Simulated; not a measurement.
# Ti6Sn2, r2SCAN: a self-consistent calculation at fixed positions

Program: an electronic-structure code (development build), plane waves with its own PAW datasets. The cell is a known structure type with other elements put in, at an estimated volume. It was generated, and needn't be a real material.

## Input

Lengths are in Å, energies in eV and positions fractional. Keys for the starting density, mixing and convergence are left out.

```yaml
crystal:
  lattice:
    - [5.018732, 0.0, 0.0]
    - [0.0, 5.018732, 0.0]
    - [0.0, 0.0, 5.018732]
  atoms:
    - { symbol: Ti, position: [0.25, 0.0, 0.5] }
    - { symbol: Ti, position: [0.5, 0.75, 0.0] }
    - { symbol: Ti, position: [0.75, 0.0, 0.5] }
    - { symbol: Ti, position: [0.5, 0.25, 0.0] }
    - { symbol: Ti, position: [0.0, 0.5, 0.75] }
    - { symbol: Ti, position: [0.0, 0.5, 0.25] }
    - { symbol: Sn, position: [0.0, 0.0, 0.0] }
    - { symbol: Sn, position: [0.5, 0.5, 0.5] }
kpoints:
  mp_grid: { grid: [4, 4, 4], shift: [0.0, 0.0, 0.0] }
magnetization:
  spin_polarized: false
scf:
  occupations: { method: fermi_dirac }
  lower_state_search: "off"
hamiltonian:
  pseudopotentials: { kind: paw }
  xc: r2scan
basis:
  ecutwfc: 500
```

## Result

- Free energy: -27105.3614 eV per cell, -3388.1702 eV per atom (its zero depends on the PAW datasets)
- Energy extrapolated to zero smearing: -27105.1698 eV per cell
- Valence electrons: 100
- k-points at the start of the run: 10
- Spin: not polarised

Electrons near each atom are the smooth valence density's integral over a sphere (radii in Å: Ti 1.40, Sn 1.40). The spheres may overlap, only waves up to 11 Å⁻¹ are summed, and the values aren't ionic charges.

| Atom | Electrons |
|---|---|
| Ti 1 | 11.17 |
| Ti 2 | 11.17 |
| Ti 3 | 11.17 |
| Ti 4 | 11.17 |
| Ti 5 | 11.17 |
| Ti 6 | 11.17 |
| Sn 7 | 12.83 |
| Sn 8 | 12.83 |

Long-wave Fourier components of the smooth valence density, as the integral over the cell of the density times exp(-iG·r), in electrons:

| h k l | d, Å | Re | Im |
|---|---|---|---|
| 0 1 1 | 3.549 | 2.08 | 0.00 |
| 0 1 -1 | 3.549 | 2.08 | 0.00 |
| 1 0 1 | 3.549 | 2.08 | 0.00 |
| 1 0 -1 | 3.549 | 2.08 | 0.00 |
| 1 1 0 | 3.549 | 2.08 | 0.00 |
| 1 -1 0 | 3.549 | 2.08 | 0.00 |
| 0 0 2 | 2.509 | 26.4 | 0.00 |
| 0 2 0 | 2.509 | 26.4 | 0.00 |
| 2 0 0 | 2.509 | 26.4 | 0.00 |
| 0 1 2 | 2.244 | 22.0 | 0.00 |
| 0 1 -2 | 2.244 | 22.0 | 0.00 |
| 0 2 1 | 2.244 | -22.0 | 0.00 |
| 0 2 -1 | 2.244 | -22.0 | 0.00 |
| 1 0 2 | 2.244 | -22.0 | 0.00 |

This state isn't known to be the ground state.
